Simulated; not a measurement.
# S2TaCu, HSE06: a self-consistent calculation at fixed positions

Program: an electronic-structure code (development build), plane waves with its own PAW datasets. The cell is a known structure type with other elements put in, then strained and with its atoms displaced. It was generated, and needn't be a real material.

## Input

Lengths are in Å, energies in eV and positions fractional. Keys for the starting density, mixing and convergence are left out.

```yaml
crystal:
  lattice:
    - [3.509455, -0.022762, -0.030154]
    - [-1.77444, 3.193244, -0.061277]
    - [-1.814445, 0.916609, 6.184495]
  atoms:
    - { symbol: S, position: [0.006635, 0.024136, 0.97816], spin: 0.0 }
    - { symbol: S, position: [0.155485, 0.796179, 0.38636], spin: 0.0 }
    - { symbol: Ta, position: [0.776146, 0.270819, 0.211608], spin: 0.0 }
    - { symbol: Cu, position: [0.273465, 0.772551, 0.767459], spin: 1.0 }
kpoints:
  mp_grid: { grid: [4, 3, 2], shift: [0, 0, 0] }
magnetization:
  spin_polarized: true
scf:
  occupations: { method: fermi_dirac }
hamiltonian:
  pseudopotentials: { kind: paw }
  xc: hse06
basis:
  ecutwfc: 420
```

## Result

The hybrid ran on the mesh above. Its free energy and density were then corrected to a 6×6×3 mesh, by adding the change that a PBE run showed between the two meshes.

- Free energy: -18362.8031 eV per cell, -4590.7008 eV per atom (its zero depends on the PAW datasets)
- Valence electrons: 44
- k-points at the start of the run: 14
- Spin: collinear
- Total spin moment of the cell: about -0.1 μB

Electrons near each atom are the smooth valence density's integral over a sphere (radii in Å: S 1.32, Ta 1.40, Cu 1.40). The spheres may overlap, only waves up to 11 Å⁻¹ are summed, and the values aren't ionic charges. The spin moments are the program's own, from other spheres that don't overlap.

| Atom | Electrons | Spin moment, μB |
|---|---|---|
| S 1 | 5.69 | 0.00 |
| S 2 | 5.95 | 0.00 |
| Ta 3 | 11.59 | -0.07 |
| Cu 4 | 18.45 | 0.00 |

Long-wave Fourier components of the smooth valence density, as its integral over the cell times exp(-iG·r), in electrons:

| h k l | d, Å | Re | Im |
|---|---|---|---|
| 0 0 1 | 6.189 | 5.63 | 4.55 |
| 0 1 0 | 3.159 | 4.85 | 10.2 |
| 0 0 2 | 3.094 | -17.4 | 3.55 |
| 1 -1 -1 | 3.043 | 2.05 | 8.58 |
| 1 0 0 | 2.996 | 3.03 | -10.3 |
| 0 1 1 | 2.963 | -16.8 | 0.54 |
| 1 -1 0 | 2.939 | -20.0 | -1.36 |
| 1 0 -1 | 2.936 | -17.6 | 5.14 |
| 0 1 -1 | 2.685 | 19.4 | -4.29 |
| 1 -1 -2 | 2.562 | 18.0 | 0.99 |
| 1 0 1 | 2.507 | 18.0 | -2.40 |
| 1 0 -2 | 2.406 | -3.51 | 7.62 |
| 1 -1 1 | 2.385 | -1.02 | -6.26 |
| 0 1 2 | 2.358 | -6.01 | -6.98 |

This state isn't known to be the ground state.
